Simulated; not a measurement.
# S4Gd2Ag2, r2SCAN: a self-consistent calculation at fixed positions

Program: an electronic-structure code (development build), plane waves with its own PAW datasets. The cell is a known structure type with other elements put in, then strained and with its atoms displaced. It was generated, and needn't be a real material.

## Input

Lengths are in Å, energies in eV and positions fractional. Keys for the starting density, mixing and convergence are left out.

```yaml
crystal:
  lattice:
    - [-0.205455, 7.642947, 0.055454]
    - [7.652726, -0.205455, -0.143557]
    - [3.835202, 3.675649, -6.24333]
  atoms:
    - { symbol: S, position: [0.767779, 0.763076, 0.476467] }
    - { symbol: S, position: [0.519964, 0.012968, 0.948985] }
    - { symbol: Gd, position: [0.998762, 0.990256, 0.023157] }
    - { symbol: Gd, position: [0.765155, 0.222996, 0.51772] }
    - { symbol: Ag, position: [0.527134, 0.53988, 0.92465] }
    - { symbol: Ag, position: [0.266748, 0.758325, 0.420868] }
    - { symbol: S, position: [0.225417, 0.232242, 0.534664] }
    - { symbol: S, position: [0.990405, 0.48481, 0.040715] }
kpoints:
  mp_grid: { grid: [3, 3, 3], shift: [0.0, 0.0, 0.5] }
magnetization:
  spin_polarized: false
scf:
  occupations: { method: fermi_dirac, width: 0.0169 }
  lower_state_search: standard
hamiltonian:
  pseudopotentials: { kind: paw }
  xc: r2scan
basis:
  ecutwfc: 500
```

## Result

- Free energy: -37508.7136 eV per cell, -4688.5892 eV per atom (its zero depends on the PAW datasets)
- Energy extrapolated to zero smearing: -37508.7053 eV per cell
- Valence electrons: 98
- k-points at the start of the run: 14
- Spin: not polarised

Electrons near each atom are the smooth valence density's integral over a sphere (radii in Å: S 1.32, Gd 1.40, Ag 1.40). The spheres may overlap, only waves up to 11 Å⁻¹ are summed, and the values aren't ionic charges.

| Atom | Electrons |
|---|---|
| S 1 | 5.12 |
| S 2 | 5.14 |
| Gd 3 | 15.57 |
| Gd 4 | 15.59 |
| Ag 5 | 17.68 |
| Ag 6 | 17.66 |
| S 7 | 5.03 |
| S 8 | 5.03 |

Long-wave Fourier components of the smooth valence density, as its integral over the cell times exp(-iG·r), in electrons:

| h k l | d, Å | Re | Im |
|---|---|---|---|
| 0 1 1 | 6.612 | 5.84 | -3.17 |
| 1 0 0 | 6.537 | -0.50 | 2.21 |
| 1 0 1 | 6.463 | -10.4 | -8.37 |
| 0 1 0 | 6.401 | 3.11 | 6.31 |
| 0 0 1 | 6.196 | -0.16 | -0.17 |
| 1 -1 0 | 5.551 | 0.45 | 5.73 |
| 1 1 1 | 5.262 | 0.92 | -5.20 |
| 1 -1 -1 | 4.209 | 36.9 | -14.3 |
| 1 -1 1 | 4.063 | 35.1 | 7.33 |
| 1 1 2 | 4.043 | 32.9 | 13.9 |
| 1 1 0 | 3.979 | 38.2 | -6.66 |
| 0 2 1 | 3.820 | 67.3 | 7.97 |
| 2 0 1 | 3.817 | 67.2 | 0.54 |
| 0 1 2 | 3.690 | -13.7 | -12.0 |

This state isn't known to be the ground state.
